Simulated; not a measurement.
# Ti4C2S2, PBE +U: a self-consistent calculation at fixed positions

Program: an electronic-structure code (development build), plane waves with its own PAW datasets. The cell is strained, with displaced atoms. It was generated, and needn't be a real material.

## Input

Lengths are in Å, energies in eV and positions fractional. Keys for the starting density, mixing and convergence are left out.

```yaml
crystal:
  lattice:
    - [1.594444, 2.772985, 0.003824]
    - [-1.572826, 2.760505, -0.02935]
    - [0.115747, -0.051421, 10.998762]
  symmetry: { detect: false, time_reversal: true }
  atoms:
    - { symbol: Ti, position: [0.329936, 0.349263, 0.101191], spin: 1.0 }
    - { symbol: Ti, position: [0.671472, 0.665496, 0.601594], spin: 1.0 }
    - { symbol: Ti, position: [0.323279, 0.356035, 0.400954], spin: -1.0 }
    - { symbol: Ti, position: [0.665553, 0.659374, 0.901614], spin: -1.0 }
    - { symbol: C, position: [0.008133, 0.002096, 0.00063] }
    - { symbol: C, position: [0.987675, 0.01611, 0.501695] }
    - { symbol: S, position: [0.674645, 0.668458, 0.247617] }
    - { symbol: S, position: [0.321457, 0.347868, 0.749377] }
kpoints:
  mp_grid: { grid: [6, 7, 2], shift: [0.0, 0.0, 0.0] }
magnetization:
  spin_polarized: true
scf:
  occupations: { method: fermi_dirac, width: 0.0101 }
  lower_state_search: "off"
hamiltonian:
  pseudopotentials: { kind: paw }
  xc: pbe
  hubbard:
    projectors: all-electron-ortho-atomic
    sites:
      - { l: d, u_eff: 3.15, site: 0 }
      - { l: d, u_eff: 3.15, site: 1 }
      - { l: d, u_eff: 3.15, site: 2 }
      - { l: d, u_eff: 3.15, site: 3 }
      - { l: p, u_eff: 0.0, site: 6 }
      - { l: p, u_eff: 0.0, site: 7 }
    v: [{ species: [Ti, S], l: [d, p], v: 0.76, r_cut: 2.887 }]
total_charge: 2
basis:
  ecutwfc: 420
```

## Result

- Free energy: -12332.7480 eV per cell, -1541.5935 eV per atom (its zero depends on the PAW datasets)
- Energy extrapolated to zero smearing: -12332.7476 eV per cell
- Valence electrons: 66
- k-points at the start of the run: 44
- Spin: collinear
- Total spin moment of the cell: about 0.6 μB

Electrons near each atom are the smooth valence density's integral over a sphere (radii in Å: Ti 1.40, C 1.06, S 1.32). The spheres may overlap, only waves up to 11 Å⁻¹ are summed, and the values aren't ionic charges. The spin moments are the program's own, from other spheres that don't overlap.

| Atom | Electrons | Spin moment, μB |
|---|---|---|
| Ti 1 | 11.16 | 0.09 |
| Ti 2 | 11.16 | 0.12 |
| Ti 3 | 11.09 | 0.14 |
| Ti 4 | 11.12 | 0.09 |
| C 5 | 3.93 | -0.03 |
| C 6 | 3.93 | -0.04 |
| S 7 | 5.52 | -0.01 |
| S 8 | 5.52 | -0.01 |

Long-wave Fourier components of the smooth valence density, as its integral over the cell times exp(-iG·r), in electrons:

| h k l | d, Å | Re | Im |
|---|---|---|---|
| 0 0 1 | 10.997 | 0.11 | 0.01 |
| 0 0 2 | 5.498 | 10.0 | -0.50 |
| 0 0 3 | 3.666 | 0.04 | 0.06 |
| 1 1 0 | 2.767 | -10.2 | 0.30 |
| 1 0 0 | 2.758 | -10.3 | -0.16 |
| 0 0 4 | 2.749 | -12.6 | 0.79 |
| 0 1 0 | 2.739 | -13.0 | 0.58 |
| 1 1 -1 | 2.689 | -9.76 | -0.15 |
| 1 0 1 | 2.684 | -10.2 | -0.28 |
| 1 1 1 | 2.677 | 10.4 | -0.71 |
| 0 1 -1 | 2.672 | 9.13 | -0.35 |
| 1 0 -1 | 2.667 | 9.34 | 0.00 |
| 0 1 1 | 2.644 | -9.09 | 0.52 |
| 1 1 -2 | 2.481 | 2.05 | -0.58 |

This state isn't known to be the ground state.
